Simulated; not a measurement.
# Rb8Ge8P, a composed functional: a self-consistent calculation at fixed positions

Program: an electronic-structure code (development build), plane waves with its own PAW datasets. The cell is a crystal's, with a point defect. It was generated, and needn't be a real material.

## Input

Lengths are in Å, energies in eV and positions fractional. Keys for the starting density, mixing and convergence are left out.

```yaml
crystal:
  lattice:
    - [-3.472294, -4.758374, 7.765132]
    - [10.374361, -4.764074, -2.610811]
    - [3.465061, 4.784476, 2.601145]
  atoms:
    - { symbol: Rb, position: [0.644702, 0.378706, 0.460532] }
    - { symbol: Rb, position: [0.13877, 0.890589, 0.476296] }
    - { symbol: Rb, position: [0.125358, 0.383558, 0.935672] }
    - { symbol: Rb, position: [0.652915, 0.905857, 0.944892] }
    - { symbol: Rb, position: [0.371823, 0.120964, 0.037655] }
    - { symbol: Rb, position: [0.868985, 0.591527, 0.061381] }
    - { symbol: Rb, position: [0.871895, 0.107375, 0.510684] }
    - { symbol: Rb, position: [0.341008, 0.604597, 0.523943] }
    - { symbol: Ge, position: [0.50415, 0.083612, 0.592203] }
    - { symbol: Ge, position: [0.991685, 0.581208, 0.587899] }
    - { symbol: Ge, position: [0.004328, 0.080157, 0.098799] }
    - { symbol: Ge, position: [0.497022, 0.580978, 0.049106] }
    - { symbol: Ge, position: [0.499464, 0.426705, 0.937323] }
    - { symbol: Ge, position: [0.001814, 0.935431, 0.934458] }
    - { symbol: Ge, position: [0.023434, 0.42691, 0.411373] }
    - { symbol: Ge, position: [0.506466, 0.916431, 0.428494] }
    - { symbol: P, position: [0.735062, 0.285987, 0.010843] }
kpoints:
  mp_grid: { grid: [2, 2, 3], shift: [0.5, 0.0, 0.0] }
magnetization:
  spin_polarized: false
scf:
  occupations: { method: gaussian, width: 0.218 }
  lower_state_search: "off"
hamiltonian:
  pseudopotentials: { kind: paw }
  xc: { exchange: { rpw86: 0.15, b88: 0.85 }, correlation: lda }
basis:
  ecutwfc: 420
```

## Result

- Free energy: -62134.0515 eV per cell, -3654.9442 eV per atom (its zero depends on the PAW datasets)
- Energy extrapolated to zero smearing: -62133.9750 eV per cell
- Valence electrons: 189
- k-points at the start of the run: 6
- Spin: not polarised

Electrons near each atom are the smooth valence density's integral over a sphere (radii in Å: Rb 1.40, Ge 1.40, P 1.39). The spheres may overlap, only waves up to 11 Å⁻¹ are summed, and the values aren't ionic charges.

| Atom | Electrons |
|---|---|
| Rb 1 | 7.48 |
| Rb 2 | 7.47 |
| Rb 3 | 7.49 |
| Rb 4 | 7.49 |
| Rb 5 | 7.47 |
| Rb 6 | 7.50 |
| Rb 7 | 7.49 |
| Rb 8 | 7.50 |
| Ge 9 | 12.86 |
| Ge 10 | 12.87 |
| Ge 11 | 13.19 |
| Ge 12 | 13.23 |
| Ge 13 | 13.22 |
| Ge 14 | 13.19 |
| Ge 15 | 12.88 |
| Ge 16 | 12.86 |
| P 17 | 4.03 |

Long-wave Fourier components of the smooth valence density, as its integral over the cell times exp(-iG·r), in electrons:

| h k l | d, Å | Re | Im |
|---|---|---|---|
| 0 1 0 | 11.189 | -1.12 | -7.37 |
| 1 0 0 | 9.091 | 1.89 | 3.70 |
| 1 -1 0 | 8.302 | -4.69 | 1.42 |
| 0 0 1 | 6.278 | 5.01 | -0.59 |
| 1 1 0 | 6.242 | 3.86 | 1.91 |
| 1 0 -1 | 5.788 | -3.06 | 9.48 |
| 1 -1 -1 | 5.610 | 62.3 | -0.28 |
| 0 2 0 | 5.595 | 63.7 | -0.89 |
| 0 1 1 | 5.515 | -4.26 | -6.10 |
| 1 -2 0 | 5.514 | 6.50 | -1.01 |
| 0 1 -1 | 5.436 | -0.45 | -5.23 |
| 1 1 -1 | 4.773 | 53.6 | 0.03 |
| 1 0 1 | 4.709 | -1.81 | 0.07 |
| 2 -1 0 | 4.702 | 4.65 | -2.75 |

This state isn't known to be the ground state.
